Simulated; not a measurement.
# Pt4Sb4Zn4, r2SCAN: a self-consistent calculation at fixed positions

Program: an electronic-structure code (development build), plane waves with its own PAW datasets. The cell is disordered. It was generated, and needn't be a real material.

## Input

Lengths are in Å, energies in eV and positions fractional. Keys for the starting density, mixing and convergence are left out.

```yaml
crystal:
  lattice:
    - [7.237728, 0.461552, -0.497904]
    - [0.163398, 6.418214, -0.551933]
    - [1.160385, 0.367579, 6.551492]
  atoms:
    - { symbol: Pt, position: [0.804645, 0.286897, 0.550024] }
    - { symbol: Pt, position: [0.819611, 0.688953, 0.784229] }
    - { symbol: Pt, position: [0.547415, 0.95665, 0.561403] }
    - { symbol: Pt, position: [0.671424, 0.288999, 0.141199] }
    - { symbol: Sb, position: [0.187746, 0.119057, 0.341566] }
    - { symbol: Sb, position: [0.151652, 0.359793, 0.73076] }
    - { symbol: Sb, position: [0.561846, 0.750243, 0.162211] }
    - { symbol: Sb, position: [0.919189, 0.784056, 0.347803] }
    - { symbol: Zn, position: [0.003434, 0.027615, 0.98095] }
    - { symbol: Zn, position: [0.217187, 0.648288, 0.03939] }
    - { symbol: Zn, position: [0.191828, 0.795162, 0.64331] }
    - { symbol: Zn, position: [0.39074, 0.094525, 0.951363] }
kpoints:
  mp_grid: { grid: [3, 3, 3], shift: [0.0, 0.5, 0.0] }
magnetization:
  spin_polarized: false
scf:
  occupations: { method: fermi_dirac }
  lower_state_search: "off"
hamiltonian:
  pseudopotentials: { kind: paw }
  xc: r2scan
basis:
  ecutwfc: 500
```

## Result

- Free energy: -89440.2715 eV per cell, -7453.3560 eV per atom (its zero depends on the PAW datasets)
- Energy extrapolated to zero smearing: -89440.1508 eV per cell
- Valence electrons: 180
- k-points at the start of the run: 14
- Spin: not polarised

Electrons near each atom are the smooth valence density's integral over a sphere (radii in Å: Pt 1.40, Sb 1.40, Zn 1.40). The spheres may overlap, only waves up to 11 Å⁻¹ are summed, and the values aren't ionic charges.

| Atom | Electrons |
|---|---|
| Pt 1 | 16.63 |
| Pt 2 | 16.68 |
| Pt 3 | 16.69 |
| Pt 4 | 16.62 |
| Sb 5 | 12.95 |
| Sb 6 | 12.97 |
| Sb 7 | 12.92 |
| Sb 8 | 12.94 |
| Zn 9 | 11.00 |
| Zn 10 | 11.01 |
| Zn 11 | 10.99 |
| Zn 12 | 11.02 |

Long-wave Fourier components of the smooth valence density, as its integral over the cell times exp(-iG·r), in electrons:

| h k l | d, Å | Re | Im |
|---|---|---|---|
| 1 0 0 | 7.191 | 9.84 | 9.47 |
| 0 0 1 | 6.619 | -0.94 | 4.99 |
| 0 1 0 | 6.411 | 22.2 | 6.01 |
| 1 0 1 | 5.168 | -0.37 | 2.82 |
| 1 1 0 | 5.036 | -10.0 | -7.68 |
| 0 1 -1 | 4.689 | -4.62 | 10.9 |
| 1 0 -1 | 4.618 | -14.0 | -22.6 |
| 1 -1 0 | 4.569 | -11.8 | -12.5 |
| 0 1 1 | 4.526 | -11.3 | -3.95 |
| 1 1 1 | 4.110 | 6.95 | -15.4 |
| 1 -1 1 | 3.943 | 9.44 | -14.6 |
| 1 1 -1 | 3.913 | 14.0 | 28.7 |
| 1 -1 -1 | 3.601 | 17.7 | 4.94 |
| 2 0 0 | 3.596 | -16.4 | -16.2 |

This state isn't known to be the ground state.
